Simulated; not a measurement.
# Bi2Hg2Br2S4, a composed functional: a self-consistent calculation at fixed positions

Program: an electronic-structure code (development build), plane waves with its own PAW datasets. The cell is a known structure type with other elements put in, then strained and with its atoms displaced. It was generated, and needn't be a real material. It carries a charge of -2 e.

## Input

Lengths are in Å, energies in eV and positions fractional. Keys for the starting density, mixing and convergence are left out.

```yaml
crystal:
  lattice:
    - [0.043975, 4.129762, -0.024966]
    - [6.753507, -1.993761, -0.041305]
    - [0.266321, 0.06159, -10.007447]
  atoms:
    - { symbol: Bi, position: [0.290039, 0.606438, 0.327659] }
    - { symbol: Bi, position: [0.692904, 0.432422, 0.704917] }
    - { symbol: Hg, position: [0.009306, 0.017244, 0.477702] }
    - { symbol: Hg, position: [0.001683, 0.004145, 0.994843] }
    - { symbol: Br, position: [0.672264, 0.270381, 0.068021] }
    - { symbol: Br, position: [0.376559, 0.73137, 0.928367] }
    - { symbol: S, position: [0.891808, 0.842107, 0.233278] }
    - { symbol: S, position: [0.086418, 0.174862, 0.734371] }
    - { symbol: S, position: [0.309015, 0.6879, 0.550199] }
    - { symbol: S, position: [0.691444, 0.306858, 0.443944] }
kpoints:
  mp_grid: { grid: [4, 2, 1], shift: [0, 0, 0] }
magnetization:
  spin_polarized: false
scf:
  occupations: { method: fermi_dirac, width: 0.0492 }
hamiltonian:
  pseudopotentials: { kind: paw }
  xc: { preset: r2scan0, exx: 0.201 }
total_charge: -2
basis:
  ecutwfc: 500
```

## Result

The hybrid ran on the mesh above. Its free energy and density were then corrected to a 5×3×2 mesh, by adding the change that an r2SCAN run showed between the two meshes.

- Free energy: -61663.9222 eV per cell, -6166.3922 eV per atom (its zero depends on the PAW datasets)
- Valence electrons: 110
- k-points at the start of the run: 6
- Spin: not polarised

Electrons near each atom are the smooth valence density's integral over a sphere (radii in Å: Bi 1.40, Hg 1.40, Br 1.40, S 1.32). The spheres may overlap, only waves up to 11 Å⁻¹ are summed, and the values aren't ionic charges.

| Atom | Electrons |
|---|---|
| Bi 1 | 12.86 |
| Bi 2 | 12.66 |
| Hg 3 | 18.60 |
| Hg 4 | 18.56 |
| Br 5 | 6.16 |
| Br 6 | 6.15 |
| S 7 | 5.35 |
| S 8 | 5.31 |
| S 9 | 5.46 |
| S 10 | 5.27 |

Long-wave Fourier components of the smooth valence density, as the integral over the cell of the density times exp(-iG·r), in electrons:

| h k l | d, Å | Re | Im |
|---|---|---|---|
| 0 0 1 | 10.005 | -9.06 | -1.08 |
| 0 1 0 | 6.771 | 14.1 | -0.10 |
| 0 1 1 | 5.699 | 21.6 | -4.33 |
| 0 1 -1 | 5.520 | -1.91 | 4.48 |
| 0 0 2 | 5.002 | 21.5 | 7.58 |
| 0 1 2 | 4.091 | 26.2 | 0.98 |
| 1 0 0 | 3.972 | 22.5 | -0.17 |
| 0 1 -2 | 3.959 | 43.7 | -4.52 |
| 1 -1 0 | 3.927 | 20.5 | 1.98 |
| 1 0 1 | 3.719 | -7.56 | 0.85 |
| 1 0 -1 | 3.665 | 8.10 | 6.41 |
| 1 -1 1 | 3.657 | 11.8 | -0.32 |
| 1 -1 -1 | 3.654 | -8.01 | -2.83 |
| 0 2 0 | 3.385 | 20.3 | -5.33 |

This state isn't known to be the ground state.
